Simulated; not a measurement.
# Os2Cr6, PBE: a self-consistent calculation at fixed positions

Program: an electronic-structure code (development build), plane waves with its own PAW datasets. The cell is a slab in vacuum. It was generated, and needn't be a real material.

## Input

Lengths are in Å, energies in eV and positions fractional. Keys for the starting density, mixing and convergence are left out.

```yaml
crystal:
  lattice:
    - [4.782296, 0.0, 0.0]
    - [-0.096763, 4.903296, 0.0]
    - [0.0, 0.0, 13.423575]
  atoms:
    - { symbol: Os, position: [0.958923, 0.995309, 0.059757] }
    - { symbol: Os, position: [0.487383, 0.49177, 0.20928] }
    - { symbol: Cr, position: [0.002232, 0.47674, 0.140593] }
    - { symbol: Cr, position: [0.7448, 0.951295, 0.220895] }
    - { symbol: Cr, position: [0.996738, 0.476801, 0.319783] }
    - { symbol: Cr, position: [0.237586, 0.982619, 0.223552] }
    - { symbol: Cr, position: [0.484534, 0.739779, 0.059426] }
    - { symbol: Cr, position: [0.479602, 0.229408, 0.055957] }
kpoints:
  mp_grid: { grid: [4, 4, 1], shift: [0.5, 0.0, 0.0] }
magnetization:
  spin_polarized: false
scf:
  occupations: { method: fermi_dirac }
  lower_state_search: "off"
hamiltonian:
  pseudopotentials: { kind: paw }
  xc: pbe
basis:
  ecutwfc: 420
```

## Result

- Free energy: -43024.5213 eV per cell, -5378.0652 eV per atom (its zero depends on the PAW datasets)
- Energy extrapolated to zero smearing: -43024.2428 eV per cell
- Valence electrons: 116
- k-points at the start of the run: 8
- Spin: not polarised

Electrons near each atom are the smooth valence density's integral over a sphere (radii in Å: Os 1.40, Cr 1.40). The spheres may overlap, only waves up to 11 Å⁻¹ are summed, and the values aren't ionic charges.

| Atom | Electrons |
|---|---|
| Os 1 | 14.83 |
| Os 2 | 15.00 |
| Cr 3 | 13.55 |
| Cr 4 | 13.63 |
| Cr 5 | 12.99 |
| Cr 6 | 13.49 |
| Cr 7 | 13.63 |
| Cr 8 | 13.55 |

Long-wave Fourier components of the smooth valence density, as its integral over the cell times exp(-iG·r), in electrons:

| h k l | d, Å | Re | Im |
|---|---|---|---|
| 0 0 1 | 13.424 | 51.6 | -80.2 |
| 0 0 2 | 6.712 | -17.7 | -45.1 |
| 0 1 0 | 4.903 | 0.57 | 1.25 |
| 1 0 0 | 4.781 | 0.23 | -0.30 |
| 0 1 1 | 4.606 | 12.1 | 4.70 |
| 0 1 -1 | 4.606 | 8.74 | -3.49 |
| 1 0 1 | 4.504 | -11.3 | -3.83 |
| 1 0 -1 | 4.504 | -10.0 | 4.38 |
| 0 0 3 | 4.474 | -3.27 | -5.14 |
| 0 1 2 | 3.959 | 9.45 | -9.88 |
| 0 1 -2 | 3.959 | 6.39 | 5.11 |
| 1 0 2 | 3.894 | -8.02 | 10.9 |
| 1 0 -2 | 3.894 | -7.88 | -8.80 |
| 1 -1 0 | 3.458 | 2.24 | 5.18 |

This state isn't known to be the ground state.
